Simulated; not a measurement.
# As2Mg2Na2, a composed functional: a self-consistent calculation at fixed positions

Program: an electronic-structure code (development build), plane waves with its own PAW datasets. The cell is strained, with displaced atoms. It was generated, and needn't be a real material.

## Input

Lengths are in Å, energies in eV and positions fractional. Keys for the starting density, mixing and convergence are left out.

```yaml
crystal:
  lattice:
    - [4.390167, -0.021267, 0.018467]
    - [-0.021267, 4.420343, -0.093938]
    - [0.02981, -0.151636, 7.30398]
  atoms:
    - { symbol: As, position: [0.281742, 0.264719, 0.21928] }
    - { symbol: As, position: [0.739527, 0.749692, 0.76789] }
    - { symbol: Mg, position: [0.739546, 0.204595, 0.013258] }
    - { symbol: Mg, position: [0.22154, 0.750673, 0.032319] }
    - { symbol: Na, position: [0.254801, 0.198368, 0.653556] }
    - { symbol: Na, position: [0.752387, 0.74525, 0.373343] }
kpoints:
  mp_grid: { grid: [3, 2, 2], shift: [0, 0, 0] }
magnetization:
  spin_polarized: false
scf:
  occupations: { method: fermi_dirac }
hamiltonian:
  pseudopotentials: { kind: paw }
  xc:
    exchange: pbe
    correlation: pbe
    exx: { coeff: 0.168, omega: 0.195 }
basis:
  ecutwfc: 420
```

## Result

The hybrid ran on the mesh above. Its free energy and density were then corrected to a 4×4×3 mesh, by adding the change that a PBE run showed between the two meshes.

- Free energy: -16538.4868 eV per cell, -2756.4145 eV per atom (its zero depends on the PAW datasets)
- Valence electrons: 68
- k-points at the start of the run: 8
- Spin: not polarised

Electrons near each atom are the smooth valence density's integral over a sphere (radii in Å: As 1.40, Mg 1.40, Na 1.40). The spheres may overlap, only waves up to 11 Å⁻¹ are summed, and the values aren't ionic charges.

| Atom | Electrons |
|---|---|
| As 1 | 14.18 |
| As 2 | 14.03 |
| Mg 3 | 9.03 |
| Mg 4 | 8.99 |
| Na 5 | 8.22 |
| Na 6 | 8.23 |

Long-wave Fourier components of the smooth valence density, as the integral over the cell of the density times exp(-iG·r), in electrons:

| h k l | d, Å | Re | Im |
|---|---|---|---|
| 0 0 1 | 7.299 | 11.9 | -1.45 |
| 0 1 0 | 4.417 | 3.36 | 0.74 |
| 1 0 0 | 4.390 | -2.48 | 0.30 |
| 0 1 -1 | 3.851 | 12.2 | -4.82 |
| 1 0 1 | 3.775 | -12.2 | -0.56 |
| 1 0 -1 | 3.749 | 12.8 | -2.59 |
| 0 1 1 | 3.711 | -10.2 | 1.03 |
| 0 0 2 | 3.650 | -9.76 | -5.58 |
| 1 -1 0 | 3.128 | 19.6 | -2.84 |
| 1 1 0 | 3.099 | -19.5 | 3.95 |
| 1 -1 1 | 2.913 | -18.8 | 4.09 |
| 1 1 -1 | 2.877 | 13.1 | 8.05 |
| 0 1 -2 | 2.873 | 18.7 | 3.50 |
| 1 -1 -1 | 2.839 | -18.3 | -0.80 |

This state isn't known to be the ground state.
